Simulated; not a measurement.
# NbF6Rb2, a composed functional: a self-consistent calculation at fixed positions

Program: an electronic-structure code (development build), plane waves with its own PAW datasets. The cell is strained, with displaced atoms. It was generated, and needn't be a real material.

## Input

Lengths are in Å, energies in eV and positions fractional. Keys for the starting density, mixing and convergence are left out.

```yaml
crystal:
  lattice:
    - [3.345124, 5.738505, -0.011055]
    - [-2.698737, 5.365313, 0.201373]
    - [-0.167979, 0.086888, 4.816345]
  atoms:
    - { symbol: Nb, position: [0.002138, 0.999207, 0.988128] }
    - { symbol: F, position: [0.156424, 0.684655, 0.202007] }
    - { symbol: F, position: [0.152381, 0.153393, 0.203296] }
    - { symbol: F, position: [0.681048, 0.160893, 0.191063] }
    - { symbol: F, position: [0.846593, 0.315976, 0.786864] }
    - { symbol: F, position: [0.304123, 0.84702, 0.800241] }
    - { symbol: F, position: [0.835613, 0.851907, 0.791655] }
    - { symbol: Rb, position: [0.332305, 0.339244, 0.665931] }
    - { symbol: Rb, position: [0.66436, 0.664679, 0.329485] }
kpoints:
  mp_grid: { grid: [3, 4, 4], shift: [0.0, 0.0, 0.5] }
magnetization:
  spin_polarized: false
scf:
  occupations: { method: fermi_dirac }
  lower_state_search: "off"
hamiltonian:
  pseudopotentials: { kind: paw }
  xc: { exchange: r2scan, correlation: pbe }
basis:
  ecutwfc: 500
```

## Result

- Free energy: -15987.7828 eV per cell, -1776.4203 eV per atom (its zero depends on the PAW datasets)
- Energy extrapolated to zero smearing: -15987.7146 eV per cell
- Valence electrons: 73
- k-points at the start of the run: 24
- Spin: not polarised

Electrons near each atom are the smooth valence density's integral over a sphere (radii in Å: Nb 1.40, F 0.96, Rb 1.40). The spheres may overlap, only waves up to 11 Å⁻¹ are summed, and the values aren't ionic charges.

| Atom | Electrons |
|---|---|
| Nb 1 | 12.36 |
| F 2 | 6.85 |
| F 3 | 6.77 |
| F 4 | 6.76 |
| F 5 | 6.86 |
| F 6 | 6.79 |
| F 7 | 6.77 |
| Rb 8 | 7.46 |
| Rb 9 | 7.46 |

Long-wave Fourier components of the smooth valence density, as its integral over the cell times exp(-iG·r), in electrons:

| h k l | d, Å | Re | Im |
|---|---|---|---|
| 1 0 0 | 5.562 | 12.9 | -0.21 |
| 1 1 0 | 5.518 | 13.3 | -0.05 |
| 0 1 0 | 5.022 | 12.6 | -0.19 |
| 0 0 1 | 4.804 | 14.5 | 0.85 |
| 1 0 -1 | 3.723 | 13.5 | -1.18 |
| 1 1 1 | 3.700 | 13.5 | 0.84 |
| 0 1 1 | 3.619 | 12.5 | 0.92 |
| 1 0 1 | 3.554 | 11.1 | 0.78 |
| 1 1 -1 | 3.551 | 12.2 | -0.32 |
| 0 1 -1 | 3.340 | 13.7 | -0.92 |
| 2 1 0 | 3.321 | 5.52 | -1.78 |
| 1 -1 0 | 3.000 | 4.43 | -0.03 |
| 1 2 0 | 2.979 | 4.41 | -0.08 |
| 2 0 0 | 2.781 | -13.4 | -1.23 |

This state isn't known to be the ground state.
